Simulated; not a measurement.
# Tm4Cu4Zn2, r2SCAN +U: a self-consistent calculation at fixed positions

Program: an electronic-structure code (development build), plane waves with its own PAW datasets. The cell is a known structure type with other elements put in, at an estimated volume. It was generated, and needn't be a real material.

## Input

Lengths are in Å, energies in eV and positions fractional. Keys for the starting density, mixing and convergence are left out.

```yaml
crystal:
  lattice:
    - [0.0, 0.0, 5.899365]
    - [5.96053, -3.029156, 2.949682]
    - [5.96053, 3.029156, -2.949682]
  atoms:
    - { symbol: Tm, position: [0.29327, 0.07086, 0.6574] }
    - { symbol: Tm, position: [0.70673, 0.92914, 0.3426] }
    - { symbol: Tm, position: [0.20673, 0.6574, 0.07086] }
    - { symbol: Tm, position: [0.79327, 0.3426, 0.92914] }
    - { symbol: Cu, position: [0.28871, 0.82502, 0.40244] }
    - { symbol: Cu, position: [0.71129, 0.17498, 0.59756] }
    - { symbol: Cu, position: [0.21129, 0.40244, 0.82502] }
    - { symbol: Cu, position: [0.78871, 0.59756, 0.17498] }
    - { symbol: Zn, position: [0.25, 0.5, 0.5] }
    - { symbol: Zn, position: [0.75, 0.5, 0.5] }
kpoints:
  mp_grid: { grid: [4, 4, 4], shift: [0.0, 0.0, 0.0] }
magnetization:
  spin_polarized: false
scf:
  occupations: { method: tetrahedron }
hamiltonian:
  pseudopotentials: { kind: paw }
  xc: r2scan
  hubbard:
    projectors: all-electron-ortho-atomic
    sites: [{ species: Zn, l: d, u_eff: 5.4 }]
basis:
  ecutwfc: 500
```

## Result

- Free energy: -84863.5295 eV per cell, -8486.3529 eV per atom (its zero depends on the PAW datasets)
- Valence electrons: 192
- k-points at the start of the run: 36 (the crystal's symmetry wasn't imposed)
- Spin: not polarised

Electrons near each atom are the smooth valence density's integral over a sphere (radii in Å: Tm 1.40, Cu 1.40, Zn 1.40). The spheres may overlap, only waves up to 11 Å⁻¹ are summed, and the values aren't ionic charges.

| Atom | Electrons |
|---|---|
| Tm 1 | 20.84 |
| Tm 2 | 20.84 |
| Tm 3 | 20.84 |
| Tm 4 | 20.84 |
| Cu 5 | 18.59 |
| Cu 6 | 18.59 |
| Cu 7 | 18.59 |
| Cu 8 | 18.59 |
| Zn 9 | 11.73 |
| Zn 10 | 11.73 |

Eigenvalues of the Hubbard occupation matrices (for one spin):

- Zn 9 3d: 0.99 0.99 0.99 1.00 1.00
- Zn 10 3d: 0.99 0.99 0.99 1.00 1.00

Long-wave Fourier components of the smooth valence density, as its integral over the cell times exp(-iG·r), in electrons:

| h k l | d, Å | Re | Im |
|---|---|---|---|
| 0 1 1 | 5.960 | 20.5 | 0.00 |
| 0 0 1 | 5.401 | -19.8 | 0.00 |
| 0 1 0 | 5.401 | -19.8 | 0.00 |
| 1 1 1 | 3.448 | 5.31 | 0.00 |
| 1 -1 -1 | 3.448 | -5.30 | 0.00 |
| 1 0 -2 | 3.448 | 5.30 | 0.00 |
| 1 2 0 | 3.448 | -5.31 | 0.00 |
| 0 1 2 | 3.323 | -24.8 | 0.00 |
| 0 2 1 | 3.323 | -24.8 | 0.00 |
| 0 1 -1 | 3.029 | -89.2 | 0.00 |
| 0 2 2 | 2.980 | -99.5 | 0.00 |
| 2 1 -1 | 2.950 | 103 | 0.00 |
| 0 0 2 | 2.700 | 15.8 | 0.00 |
| 0 2 0 | 2.700 | 15.8 | 0.00 |

This state isn't known to be the ground state.
